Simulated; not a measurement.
# As6V8, r2SCAN: a self-consistent calculation at fixed positions

Program: an electronic-structure code (development build), plane waves with its own PAW datasets. The cell is strained, with displaced atoms. It was generated, and needn't be a real material.

## Input

Lengths are in Å, energies in eV and positions fractional. Keys for the starting density, mixing and convergence are left out.

```yaml
crystal:
  lattice:
    - [0.018988, 3.306123, 0.006665]
    - [6.727872, -1.614655, -0.023865]
    - [1.681718, -0.008394, -8.838767]
  atoms:
    - { symbol: As, position: [0.074026, 0.148318, 0.73713] }
    - { symbol: As, position: [0.921076, 0.858287, 0.261847] }
    - { symbol: V, position: [0.999904, 0.006177, 0.008402] }
    - { symbol: As, position: [0.829527, 0.651872, 0.652395] }
    - { symbol: As, position: [0.177866, 0.351714, 0.348524] }
    - { symbol: V, position: [0.99156, 0.002165, 0.504489] }
    - { symbol: V, position: [0.428459, 0.864185, 0.733426] }
    - { symbol: V, position: [0.593679, 0.113893, 0.272017] }
    - { symbol: V, position: [0.231502, 0.450271, 0.821505] }
    - { symbol: V, position: [0.777665, 0.562718, 0.179171] }
    - { symbol: As, position: [0.331738, 0.7136, 0.99009] }
    - { symbol: As, position: [0.629372, 0.268045, 0.995169] }
    - { symbol: V, position: [0.674836, 0.333479, 0.549972] }
    - { symbol: V, position: [0.365992, 0.680135, 0.427432] }
kpoints:
  mp_grid: { grid: [6, 3, 2], shift: [0.0, 0.0, 0.0] }
magnetization:
  spin_polarized: false
scf:
  occupations: { method: fermi_dirac }
  lower_state_search: "off"
hamiltonian:
  pseudopotentials: { kind: paw }
  xc: r2scan
basis:
  ecutwfc: 500
```

## Result

- Free energy: -52530.4763 eV per cell, -3752.1769 eV per atom (its zero depends on the PAW datasets)
- Energy extrapolated to zero smearing: -52530.3069 eV per cell
- Valence electrons: 194
- k-points at the start of the run: 20
- Spin: not polarised

Electrons near each atom are the smooth valence density's integral over a sphere (radii in Å: As 1.40, V 1.40). The spheres may overlap, only waves up to 11 Å⁻¹ are summed, and the values aren't ionic charges.

| Atom | Electrons |
|---|---|
| As 1 | 14.74 |
| As 2 | 15.05 |
| V 3 | 12.60 |
| As 4 | 14.81 |
| As 5 | 14.81 |
| V 6 | 12.57 |
| V 7 | 12.66 |
| V 8 | 12.63 |
| V 9 | 12.63 |
| V 10 | 12.56 |
| As 11 | 14.56 |
| As 12 | 14.59 |
| V 13 | 12.47 |
| V 14 | 12.52 |

Long-wave Fourier components of the smooth valence density, as the integral over the cell of the density times exp(-iG·r), in electrons:

| h k l | d, Å | Re | Im |
|---|---|---|---|
| 0 0 1 | 8.834 | -5.25 | -0.54 |
| 0 1 0 | 6.614 | 3.27 | 1.47 |
| 0 1 1 | 5.855 | 3.49 | -1.67 |
| 0 1 -1 | 4.870 | 0.03 | 1.77 |
| 0 0 2 | 4.417 | -5.65 | 3.34 |
| 0 1 2 | 4.045 | 8.53 | -6.08 |
| 0 1 -2 | 3.388 | -12.3 | -1.35 |
| 0 2 1 | 3.311 | 3.24 | -7.09 |
| 0 2 0 | 3.307 | -10.8 | -3.14 |
| 1 0 0 | 3.216 | 10.9 | 1.28 |
| 1 -1 0 | 3.198 | 10.1 | 3.74 |
| 1 0 1 | 3.064 | 6.16 | -3.62 |
| 1 -1 -1 | 3.056 | -2.44 | -0.67 |
| 1 0 -1 | 2.982 | -20.2 | -3.56 |

This state isn't known to be the ground state.
